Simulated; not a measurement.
# RbZnCl3, PBE: a self-consistent calculation at fixed positions

Program: an electronic-structure code (development build), plane waves with its own PAW datasets. The cell is a known structure type with other elements put in, at an estimated volume. It was generated, and needn't be a real material.

## Input

Lengths are in Å, energies in eV and positions fractional. Keys for the starting density, mixing and convergence are left out.

```yaml
crystal:
  lattice:
    - [5.281867, 0.0, 0.0]
    - [0.0, 5.281867, 0.0]
    - [0.0, 0.0, 5.281867]
  atoms:
    - { symbol: Rb, position: [0.0, 0.0, 0.0] }
    - { symbol: Zn, position: [0.5, 0.5, 0.5] }
    - { symbol: Cl, position: [0.0, 0.5, 0.5] }
    - { symbol: Cl, position: [0.5, 0.0, 0.5] }
    - { symbol: Cl, position: [0.5, 0.5, 0.0] }
kpoints:
  mp_grid: { grid: [4, 4, 4], shift: [0.5, 0.5, 0.5] }
magnetization:
  spin_polarized: false
scf:
  occupations: { method: fermi_dirac }
  lower_state_search: "off"
hamiltonian:
  pseudopotentials: { kind: paw }
  xc: pbe
basis:
  ecutwfc: 420
```

## Result

- Free energy: -9831.6901 eV per cell, -1966.3380 eV per atom (its zero depends on the PAW datasets)
- Energy extrapolated to zero smearing: -9831.6900 eV per cell
- Valence electrons: 42
- k-points at the start of the run: 4
- Spin: not polarised

Electrons near each atom are the smooth valence density's integral over a sphere (radii in Å: Rb 1.40, Zn 1.40, Cl 1.28). The spheres may overlap, only waves up to 11 Å⁻¹ are summed, and the values aren't ionic charges.

| Atom | Electrons |
|---|---|
| Rb 1 | 7.38 |
| Zn 2 | 10.72 |
| Cl 3 | 6.17 |
| Cl 4 | 6.17 |
| Cl 5 | 6.17 |

Long-wave Fourier components of the smooth valence density, as its integral over the cell times exp(-iG·r), in electrons:

| h k l | d, Å | Re | Im |
|---|---|---|---|
| 0 0 1 | 5.282 | -9.28 | 0.00 |
| 0 1 0 | 5.282 | -9.28 | 0.00 |
| 1 0 0 | 5.282 | -9.28 | 0.00 |
| 0 1 1 | 3.735 | 9.83 | 0.00 |
| 0 1 -1 | 3.735 | 9.83 | 0.00 |
| 1 0 1 | 3.735 | 9.83 | 0.00 |
| 1 0 -1 | 3.735 | 9.83 | 0.00 |
| 1 1 0 | 3.735 | 9.83 | 0.00 |
| 1 -1 0 | 3.735 | 9.83 | 0.00 |
| 1 1 1 | 3.050 | 6.66 | 0.00 |
| 1 1 -1 | 3.050 | 6.66 | 0.00 |
| 1 -1 1 | 3.050 | 6.66 | 0.00 |
| 1 -1 -1 | 3.050 | 6.66 | 0.00 |
| 0 0 2 | 2.641 | 19.8 | 0.00 |

This state isn't known to be the ground state.
